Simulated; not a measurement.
# Nd4Fe2InSn4, PBE: a self-consistent calculation at fixed positions

Program: an electronic-structure code (development build), plane waves with its own PAW datasets. The cell is a known structure type with other elements put in, at an estimated volume. It was generated, and needn't be a real material.

## Input

Lengths are in Å, energies in eV and positions fractional. Keys for the starting density, mixing and convergence are left out.

```yaml
crystal:
  lattice:
    - [0.0, 4.570024, 0.0]
    - [8.448002, -2.285012, 0.0]
    - [2.240374, 0.0, -7.298318]
  atoms:
    - { symbol: Nd, position: [0.34754, 0.69508, 0.93785] }
    - { symbol: Nd, position: [0.65246, 0.30492, 0.06215] }
    - { symbol: Nd, position: [0.58823, 0.17646, 0.62154] }
    - { symbol: Nd, position: [0.41177, 0.82354, 0.37846] }
    - { symbol: Fe, position: [0.21763, 0.43526, 0.37238] }
    - { symbol: Fe, position: [0.78237, 0.56474, 0.62762] }
    - { symbol: In, position: [0.0, 0.0, 0.0] }
    - { symbol: Sn, position: [0.0659, 0.1318, 0.34579] }
    - { symbol: Sn, position: [0.9341, 0.8682, 0.65421] }
    - { symbol: Sn, position: [0.20913, 0.41826, 0.72435] }
    - { symbol: Sn, position: [0.79087, 0.58174, 0.27565] }
kpoints:
  mp_grid: { grid: [4, 3, 3], shift: [0.0, 0.0, 0.5] }
magnetization:
  spin_polarized: false
scf:
  occupations: { method: cold, width: 0.0659 }
  lower_state_search: "off"
hamiltonian:
  pseudopotentials: { kind: paw }
  xc: pbe
basis:
  ecutwfc: 420
```

## Result

- Free energy: -67975.9698 eV per cell, -6179.6336 eV per atom (its zero depends on the PAW datasets)
- Energy extrapolated to zero smearing: -67975.9439 eV per cell
- Valence electrons: 157
- k-points at the start of the run: 19
- Spin: not polarised

Electrons near each atom are the smooth valence density's integral over a sphere (radii in Å: Nd 1.40, Fe 1.40, In 1.40, Sn 1.40). The spheres may overlap, only waves up to 11 Å⁻¹ are summed, and the values aren't ionic charges.

| Atom | Electrons |
|---|---|
| Nd 1 | 11.48 |
| Nd 2 | 11.48 |
| Nd 3 | 11.50 |
| Nd 4 | 11.50 |
| Fe 5 | 15.56 |
| Fe 6 | 15.56 |
| In 7 | 11.40 |
| Sn 8 | 12.45 |
| Sn 9 | 12.45 |
| Sn 10 | 12.42 |
| Sn 11 | 12.42 |

Long-wave Fourier components of the smooth valence density, as its integral over the cell times exp(-iG·r), in electrons:

| h k l | d, Å | Re | Im |
|---|---|---|---|
| 0 1 0 | 8.076 | -18.4 | 0.00 |
| 0 0 1 | 7.298 | -22.7 | 0.00 |
| 0 1 1 | 6.435 | 4.21 | 0.00 |
| 0 1 -1 | 4.764 | 15.4 | 0.00 |
| 1 0 0 | 4.397 | 13.2 | 0.00 |
| 1 -1 0 | 4.397 | 13.2 | 0.00 |
| 0 2 1 | 4.076 | -14.8 | 0.00 |
| 0 2 0 | 4.038 | 12.0 | 0.00 |
| 1 0 1 | 3.907 | -11.0 | 0.00 |
| 1 -1 -1 | 3.907 | -11.0 | 0.00 |
| 0 1 2 | 3.766 | 12.1 | 0.00 |
| 0 0 2 | 3.649 | -4.72 | 0.00 |
| 1 0 -1 | 3.640 | 2.88 | 0.00 |
| 1 -1 1 | 3.640 | 2.88 | 0.00 |

This state isn't known to be the ground state.
